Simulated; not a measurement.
# Zn2C2O8Ag4, r2SCAN: a self-consistent calculation at fixed positions

Program: an electronic-structure code (development build), plane waves with its own PAW datasets. The cell is a known structure type with other elements put in, at an estimated volume. It was generated, and needn't be a real material.

## Input

Lengths are in Å, energies in eV and positions fractional. Keys for the starting density, mixing and convergence are left out.

```yaml
crystal:
  lattice:
    - [6.697475, 0.0, 0.0]
    - [0.0, 5.279357, 0.0]
    - [0.039792, 0.0, 5.20544]
  atoms:
    - { symbol: Zn, position: [0.0, 0.192, 0.001] }
    - { symbol: Zn, position: [0.5, 0.808, 0.501] }
    - { symbol: C, position: [0.252, 0.698, 0.022] }
    - { symbol: C, position: [0.752, 0.302, 0.522] }
    - { symbol: O, position: [0.712, 0.587, 0.429] }
    - { symbol: O, position: [0.212, 0.413, 0.929] }
    - { symbol: Ag, position: [0.5, 0.198, 0.001] }
    - { symbol: Ag, position: [0.0, 0.802, 0.501] }
    - { symbol: O, position: [0.299, 0.705, 0.303] }
    - { symbol: O, position: [0.799, 0.295, 0.803] }
    - { symbol: Ag, position: [0.75, 0.7, 0.0] }
    - { symbol: Ag, position: [0.25, 0.3, 0.5] }
    - { symbol: O, position: [0.95, 0.212, 0.352] }
    - { symbol: O, position: [0.45, 0.788, 0.852] }
    - { symbol: O, position: [0.566, 0.15, 0.44] }
    - { symbol: O, position: [0.066, 0.85, 0.94] }
kpoints:
  mp_grid: { grid: [3, 4, 4], shift: [0.5, 0.0, 0.0] }
magnetization:
  spin_polarized: false
scf:
  occupations: { method: fermi_dirac }
  lower_state_search: "off"
hamiltonian:
  pseudopotentials: { kind: paw }
  xc: r2scan
basis:
  ecutwfc: 500
```

## Result

- Free energy: -42107.5062 eV per cell, -2631.7191 eV per atom (its zero depends on the PAW datasets)
- Energy extrapolated to zero smearing: -42107.5057 eV per cell
- Valence electrons: 156
- k-points at the start of the run: 21
- Spin: not polarised

Electrons near each atom are the smooth valence density's integral over a sphere (radii in Å: Zn 1.40, C 1.06, O 0.95, Ag 1.40). The spheres may overlap, only waves up to 11 Å⁻¹ are summed, and the values aren't ionic charges.

| Atom | Electrons |
|---|---|
| Zn 1 | 12.62 |
| Zn 2 | 12.62 |
| C 3 | 4.01 |
| C 4 | 4.01 |
| O 5 | 5.72 |
| O 6 | 5.72 |
| Ag 7 | 18.02 |
| Ag 8 | 18.02 |
| O 9 | 5.82 |
| O 10 | 5.82 |
| Ag 11 | 18.05 |
| Ag 12 | 18.05 |
| O 13 | 5.70 |
| O 14 | 5.70 |
| O 15 | 5.74 |
| O 16 | 5.74 |

Long-wave Fourier components of the smooth valence density, as its integral over the cell times exp(-iG·r), in electrons:

| h k l | d, Å | Re | Im |
|---|---|---|---|
| 0 1 0 | 5.279 | 2.39 | 0.00 |
| 1 1 0 | 4.146 | -13.1 | 4.40 |
| 1 -1 0 | 4.146 | 13.1 | -4.40 |
| 1 0 1 | 4.125 | -6.49 | 13.0 |
| 1 0 -1 | 4.095 | -3.34 | 13.6 |
| 0 1 1 | 3.707 | 0.87 | -7.24 |
| 0 1 -1 | 3.707 | -0.87 | -7.24 |
| 2 0 0 | 3.349 | 11.4 | -0.19 |
| 1 1 1 | 3.251 | -0.33 | -4.59 |
| 1 -1 1 | 3.251 | -0.33 | -4.59 |
| 1 1 -1 | 3.236 | -1.47 | -1.74 |
| 1 -1 -1 | 3.236 | -1.47 | -1.74 |
| 2 1 0 | 2.828 | 35.7 | -0.55 |
| 2 -1 0 | 2.828 | 35.7 | -0.55 |

This state isn't known to be the ground state.
